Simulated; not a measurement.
# CuEu, r2SCAN +U: a self-consistent calculation at fixed positions

Program: an electronic-structure code (development build), plane waves with its own PAW datasets. The cell is a known structure type with other elements put in, then strained and with its atoms displaced. It was generated, and needn't be a real material.

## Input

Lengths are in Å, energies in eV and positions fractional. Keys for the starting density, mixing and convergence are left out.

```yaml
crystal:
  lattice:
    - [3.655315, 0.008677, -0.007965]
    - [0.008677, 3.656963, 0.020907]
    - [-0.007965, 0.020907, 3.659197]
  atoms:
    - { symbol: Cu, position: [0.040822, 0.987478, 0.019017], spin: 1.0 }
    - { symbol: Eu, position: [0.491545, 0.487745, 0.49968], spin: -7.0 }
kpoints:
  mp_grid: { grid: [5, 5, 5], shift: [0.0, 0.0, 0.0] }
magnetization:
  spin_polarized: true
scf:
  occupations: { method: fermi_dirac }
hamiltonian:
  pseudopotentials: { kind: paw }
  xc: r2scan
  hubbard:
    projectors: all-electron-ortho-atomic
    sites:
      - { species: Cu, l: d, u_eff: 3.4 }
      - { species: Eu, l: f, u_eff: 6.94 }
basis:
  ecutwfc: 500
```

## Result

- Free energy: -15410.8404 eV per cell, -7705.4202 eV per atom (its zero depends on the PAW datasets)
- Energy extrapolated to zero smearing: -15410.8164 eV per cell
- Valence electrons: 36
- k-points at the start of the run: 63
- Spin: collinear
- Total spin moment of the cell: about -7.5 μB

Electrons near each atom are the smooth valence density's integral over a sphere (radii in Å: Cu 1.40, Eu 1.40). The spheres may overlap, only waves up to 11 Å⁻¹ are summed, and the values aren't ionic charges. The spin moments are the program's own, from other spheres that don't overlap.

| Atom | Electrons | Spin moment, μB |
|---|---|---|
| Cu 1 | 18.38 | -0.06 |
| Eu 2 | 14.90 | -7.00 |

Long-wave Fourier components of the smooth valence density, as the integral over the cell of the density times exp(-iG·r), in electrons:

| h k l | d, Å | Re | Im |
|---|---|---|---|
| 0 0 1 | 3.659 | 4.38 | -1.92 |
| 0 1 0 | 3.657 | 4.48 | 0.37 |
| 1 0 0 | 3.655 | 3.99 | -4.63 |
| 0 1 1 | 2.601 | 22.1 | 0.12 |
| 1 0 -1 | 2.592 | 22.0 | -1.42 |
| 1 1 0 | 2.591 | 21.8 | -1.30 |
| 1 0 1 | 2.580 | 21.1 | -4.51 |
| 1 -1 0 | 2.579 | 21.3 | -4.66 |
| 0 1 -1 | 2.572 | 21.7 | 3.30 |
| 1 1 1 | 2.120 | 4.70 | -4.37 |
| 1 -1 -1 | 2.119 | 4.90 | -2.37 |
| 1 1 -1 | 2.110 | 5.21 | -1.54 |
| 1 -1 1 | 2.097 | 3.98 | -5.04 |
| 0 0 2 | 1.829 | 15.5 | -2.50 |

This state isn't known to be the ground state.
